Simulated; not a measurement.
# Br6Al2, PBEsol: a self-consistent calculation at fixed positions

Program: an electronic-structure code (development build), plane waves with its own PAW datasets. The cell is a known structure type with other elements put in, then strained and with its atoms displaced. It was generated, and needn't be a real material.

## Input

Lengths are in Å, energies in eV and positions fractional. Keys for the starting density, mixing and convergence are left out.

```yaml
crystal:
  lattice:
    - [3.127579, 5.427461, -0.022041]
    - [3.157715, -5.444876, 0.009962]
    - [2.058133, 0.012589, -6.21252]
  atoms:
    - { symbol: Br, position: [0.412991, 0.07433, 0.2212] }
    - { symbol: Br, position: [0.890333, 0.56837, 0.786798] }
    - { symbol: Br, position: [0.554802, 0.911676, 0.775155] }
    - { symbol: Br, position: [0.06001, 0.412588, 0.217336] }
    - { symbol: Br, position: [0.2315, 0.236133, 0.754873] }
    - { symbol: Br, position: [0.812871, 0.81096, 0.22336] }
    - { symbol: Al, position: [0.171919, 0.838296, 0.010494] }
    - { symbol: Al, position: [0.860627, 0.172417, 0.996818] }
kpoints:
  mp_grid: { grid: [4, 4, 3], shift: [0.5, 0.5, 0.5] }
magnetization:
  spin_polarized: false
scf:
  occupations: { method: fermi_dirac }
  lower_state_search: "off"
hamiltonian:
  pseudopotentials: { kind: paw }
  xc: pbesol
basis:
  ecutwfc: 420
```

## Result

- Free energy: -17476.2689 eV per cell, -2184.5336 eV per atom (its zero depends on the PAW datasets)
- Energy extrapolated to zero smearing: -17476.2689 eV per cell
- Valence electrons: 48
- k-points at the start of the run: 24
- Spin: not polarised

Electrons near each atom are the smooth valence density's integral over a sphere (radii in Å: Br 1.40, Al 1.40). The spheres may overlap, only waves up to 11 Å⁻¹ are summed, and the values aren't ionic charges.

| Atom | Electrons |
|---|---|
| Br 1 | 6.16 |
| Br 2 | 6.11 |
| Br 3 | 6.13 |
| Br 4 | 6.20 |
| Br 5 | 6.14 |
| Br 6 | 6.22 |
| Al 7 | 2.36 |
| Al 8 | 2.33 |

Long-wave Fourier components of the smooth valence density, as the integral over the cell of the density times exp(-iG·r), in electrons:

| h k l | d, Å | Re | Im |
|---|---|---|---|
| 0 0 1 | 6.208 | 9.37 | 0.06 |
| 1 -1 0 | 5.436 | -2.49 | -0.73 |
| 0 1 0 | 5.244 | 3.87 | -0.57 |
| 1 0 0 | 5.212 | 3.86 | -0.16 |
| 0 1 1 | 4.693 | 1.42 | -1.37 |
| 1 0 1 | 4.689 | 2.37 | -1.88 |
| 1 -1 1 | 4.102 | -1.88 | 0.12 |
| 1 -1 -1 | 4.078 | -1.76 | -0.64 |
| 0 1 -1 | 3.553 | 0.46 | 1.81 |
| 1 0 -1 | 3.535 | 1.04 | 2.36 |
| 1 -2 0 | 3.107 | 0.03 | 0.23 |
| 0 0 2 | 3.104 | -15.9 | -0.91 |
| 1 1 1 | 3.097 | 1.45 | -1.04 |
| 2 -1 0 | 3.087 | 1.65 | 0.08 |

This state isn't known to be the ground state.
